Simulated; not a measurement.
# Y4InGe4Ni2, a composed functional: a self-consistent calculation at fixed positions

Program: an electronic-structure code (development build), plane waves with its own PAW datasets. The cell is a known structure type with other elements put in, at an estimated volume. It was generated, and needn't be a real material.

## Input

Lengths are in Å, energies in eV and positions fractional. Keys for the starting density, mixing and convergence are left out.

```yaml
crystal:
  lattice:
    - [0.0, 4.280013, 0.0]
    - [7.824798, -2.140006, 0.0]
    - [2.255454, 0.0, -6.7518]
  atoms:
    - { symbol: "Y", position: [0.40907, 0.81814, 0.38928] }
    - { symbol: "Y", position: [0.59093, 0.18186, 0.61072] }
    - { symbol: "Y", position: [0.34474, 0.68948, 0.93673] }
    - { symbol: "Y", position: [0.65526, 0.31052, 0.06327] }
    - { symbol: In, position: [0.0, 0.0, 0.0] }
    - { symbol: Ge, position: [0.20178, 0.40356, 0.73411] }
    - { symbol: Ge, position: [0.79822, 0.59644, 0.26589] }
    - { symbol: Ge, position: [0.0649, 0.1298, 0.33817] }
    - { symbol: Ge, position: [0.9351, 0.8702, 0.66183] }
    - { symbol: Ni, position: [0.21761, 0.43522, 0.3593] }
    - { symbol: Ni, position: [0.78239, 0.56478, 0.6407] }
kpoints:
  mp_grid: { grid: [5, 3, 3], shift: [0.5, 0.0, 0.0] }
magnetization:
  spin_polarized: false
scf:
  occupations: { method: gaussian, width: 0.0346 }
  lower_state_search: "off"
hamiltonian:
  pseudopotentials: { kind: paw }
  xc:
    exchange: { pbe: { weight: 1.0, kappa: 0.958, mu: 0.2267 } }
    correlation: pbe
basis:
  ecutwfc: 420
```

## Result

- Free energy: -49926.0586 eV per cell, -4538.7326 eV per atom (its zero depends on the PAW datasets)
- Energy extrapolated to zero smearing: -49926.0579 eV per cell
- Valence electrons: 149
- k-points at the start of the run: 23
- Spin: not polarised

Electrons near each atom are the smooth valence density's integral over a sphere (radii in Å: Y 1.40, In 1.40, Ge 1.40, Ni 1.38). The spheres may overlap, only waves up to 11 Å⁻¹ are summed, and the values aren't ionic charges.

| Atom | Electrons |
|---|---|
| Y 1 | 8.91 |
| Y 2 | 8.91 |
| Y 3 | 8.88 |
| Y 4 | 8.88 |
| In 5 | 11.45 |
| Ge 6 | 13.09 |
| Ge 7 | 13.09 |
| Ge 8 | 13.16 |
| Ge 9 | 13.16 |
| Ni 10 | 17.70 |
| Ni 11 | 17.70 |

Long-wave Fourier components of the smooth valence density, as its integral over the cell times exp(-iG·r), in electrons:

| h k l | d, Å | Re | Im |
|---|---|---|---|
| 0 1 0 | 7.422 | -22.5 | 0.00 |
| 0 0 1 | 6.752 | -23.3 | 0.00 |
| 0 1 1 | 6.036 | 4.25 | 0.00 |
| 0 1 -1 | 4.354 | 19.3 | 0.00 |
| 1 -1 0 | 4.112 | 23.3 | 0.00 |
| 1 0 0 | 4.112 | 23.3 | 0.00 |
| 0 2 1 | 3.800 | -18.4 | 0.00 |
| 0 2 0 | 3.711 | 17.7 | 0.00 |
| 1 0 1 | 3.658 | -14.0 | 0.00 |
| 1 -1 -1 | 3.658 | -14.0 | 0.00 |
| 0 1 2 | 3.522 | 25.6 | 0.00 |
| 1 -1 1 | 3.383 | 5.04 | 0.00 |
| 1 0 -1 | 3.383 | 5.04 | 0.00 |
| 0 0 2 | 3.376 | -16.5 | 0.00 |

This state isn't known to be the ground state.
